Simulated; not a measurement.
# Ga4Ba, HSE06: a self-consistent calculation at fixed positions

Program: an electronic-structure code (development build), plane waves with its own PAW datasets. The cell is strained, with displaced atoms. It was generated, and needn't be a real material.

## Input

Lengths are in Å, energies in eV and positions fractional. Keys for the starting density, mixing and convergence are left out.

```yaml
crystal:
  lattice:
    - [0.000413, 4.546116, -0.000311]
    - [4.548297, 0.000413, 0.002431]
    - [2.271474, 2.273633, -5.38619]
  atoms:
    - { symbol: Ga, position: [0.724631, 0.243826, 0.48083] }
    - { symbol: Ga, position: [0.264616, 0.775427, 0.478731] }
    - { symbol: Ga, position: [0.324068, 0.369373, 0.228715] }
    - { symbol: Ga, position: [0.593472, 0.610525, 0.750606] }
    - { symbol: Ba, position: [0.007468, 0.026085, 0.966667] }
kpoints:
  mp_grid: { grid: [3, 3, 2], shift: [0, 0, 0] }
magnetization:
  spin_polarized: false
scf:
  occupations: { method: fermi_dirac }
hamiltonian:
  pseudopotentials: { kind: paw }
  xc: hse06
basis:
  ecutwfc: 420
```

## Result

The hybrid ran on the mesh above. Its free energy and density were then corrected to a 4×4×4 mesh, by adding the change that a PBE run showed between the two meshes.

- Free energy: -21090.4051 eV per cell, -4218.0810 eV per atom (its zero depends on the PAW datasets)
- Valence electrons: 62
- k-points at the start of the run: 10
- Spin: not polarised

Electrons near each atom are the smooth valence density's integral over a sphere (radii in Å: Ga 1.40, Ba 1.40). The spheres may overlap, only waves up to 11 Å⁻¹ are summed, and the values aren't ionic charges.

| Atom | Electrons |
|---|---|
| Ga 1 | 11.97 |
| Ga 2 | 11.98 |
| Ga 3 | 12.10 |
| Ga 4 | 12.05 |
| Ba 5 | 7.37 |

Long-wave Fourier components of the smooth valence density, as the integral over the cell of the density times exp(-iG·r), in electrons:

| h k l | d, Å | Re | Im |
|---|---|---|---|
| 0 0 1 | 5.387 | -14.3 | -1.35 |
| 0 1 0 | 4.192 | -7.88 | -2.01 |
| 1 0 1 | 4.189 | -8.07 | -4.06 |
| 0 1 1 | 4.189 | -12.0 | -1.88 |
| 1 0 0 | 4.188 | -10.8 | -3.97 |
| 1 1 1 | 3.216 | 2.80 | 5.24 |
| 1 -1 0 | 3.215 | 3.39 | 2.32 |
| 0 1 -1 | 2.820 | 12.2 | -0.76 |
| 1 0 2 | 2.818 | 9.91 | 4.24 |
| 1 0 -1 | 2.818 | 17.3 | 1.42 |
| 0 1 2 | 2.817 | 15.2 | 3.16 |
| 1 1 0 | 2.762 | 19.1 | -1.21 |
| 1 -1 1 | 2.762 | 22.3 | 5.43 |
| 1 1 2 | 2.760 | 22.0 | 5.71 |

This state isn't known to be the ground state.
